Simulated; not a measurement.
# Ce4Sb4Au4, PBE: a self-consistent calculation at fixed positions

Program: an electronic-structure code (development build), plane waves with its own PAW datasets. The cell is strained, with displaced atoms. It was generated, and needn't be a real material.

## Input

Lengths are in Å, energies in eV and positions fractional. Keys for the starting density, mixing and convergence are left out.

```yaml
crystal:
  lattice:
    - [4.69984, -0.050536, -0.058449]
    - [-2.39368, 3.983719, 0.005776]
    - [-0.210725, -0.097618, 17.21591]
  atoms:
    - { symbol: Ce, position: [0.980406, 0.036294, 0.995462] }
    - { symbol: Ce, position: [0.011404, 0.947232, 0.491705] }
    - { symbol: Sb, position: [0.377855, 0.652332, 0.116716] }
    - { symbol: Sb, position: [0.746674, 0.343321, 0.609382] }
    - { symbol: Sb, position: [0.352232, 0.672571, 0.394237] }
    - { symbol: Sb, position: [0.626352, 0.250721, 0.869902] }
    - { symbol: Au, position: [0.673566, 0.360433, 0.165284] }
    - { symbol: Au, position: [0.41433, 0.655676, 0.672] }
    - { symbol: Au, position: [0.622187, 0.283215, 0.33817] }
    - { symbol: Au, position: [0.362956, 0.671882, 0.863575] }
    - { symbol: Ce, position: [0.004561, 0.986196, 0.248537] }
    - { symbol: Ce, position: [0.049915, 0.049945, 0.763398] }
kpoints:
  mp_grid: { grid: [5, 5, 1], shift: [0.5, 0.0, 0.5] }
magnetization:
  spin_polarized: false
scf:
  occupations: { method: fermi_dirac }
  lower_state_search: "off"
hamiltonian:
  pseudopotentials: { kind: paw }
  xc: pbe
basis:
  ecutwfc: 420
```

## Result

- Free energy: -104844.8288 eV per cell, -8737.0691 eV per atom (its zero depends on the PAW datasets)
- Energy extrapolated to zero smearing: -104844.2837 eV per cell
- Valence electrons: 184
- k-points at the start of the run: 13
- Spin: not polarised

Electrons near each atom are the smooth valence density's integral over a sphere (radii in Å: Ce 1.40, Sb 1.40, Au 1.40). The spheres may overlap, only waves up to 11 Å⁻¹ are summed, and the values aren't ionic charges.

| Atom | Electrons |
|---|---|
| Ce 1 | 9.27 |
| Ce 2 | 9.30 |
| Sb 3 | 13.25 |
| Sb 4 | 13.13 |
| Sb 5 | 13.26 |
| Sb 6 | 13.52 |
| Au 7 | 18.00 |
| Au 8 | 17.88 |
| Au 9 | 17.94 |
| Au 10 | 18.14 |
| Ce 11 | 9.34 |
| Ce 12 | 9.38 |

Long-wave Fourier components of the smooth valence density, as its integral over the cell times exp(-iG·r), in electrons:

| h k l | d, Å | Re | Im |
|---|---|---|---|
| 0 0 1 | 17.211 | 2.22 | -0.54 |
| 0 0 2 | 8.605 | -22.5 | 6.32 |
| 0 0 3 | 5.737 | -6.02 | 2.40 |
| 0 0 4 | 4.303 | -51.0 | 7.64 |
| 1 -1 0 | 4.080 | -14.7 | 8.08 |
| 1 0 0 | 4.001 | -34.5 | 4.92 |
| 1 -1 -1 | 3.983 | 24.9 | 5.88 |
| 0 1 0 | 3.958 | -18.5 | -2.78 |
| 1 -1 1 | 3.956 | -20.3 | 7.01 |
| 1 0 -1 | 3.921 | -16.2 | -2.73 |
| 1 0 1 | 3.874 | 9.41 | -3.56 |
| 0 1 -1 | 3.867 | 13.9 | -2.03 |
| 0 1 1 | 3.847 | -11.9 | 0.44 |
| 1 -1 -2 | 3.708 | 1.99 | 12.3 |

This state isn't known to be the ground state.
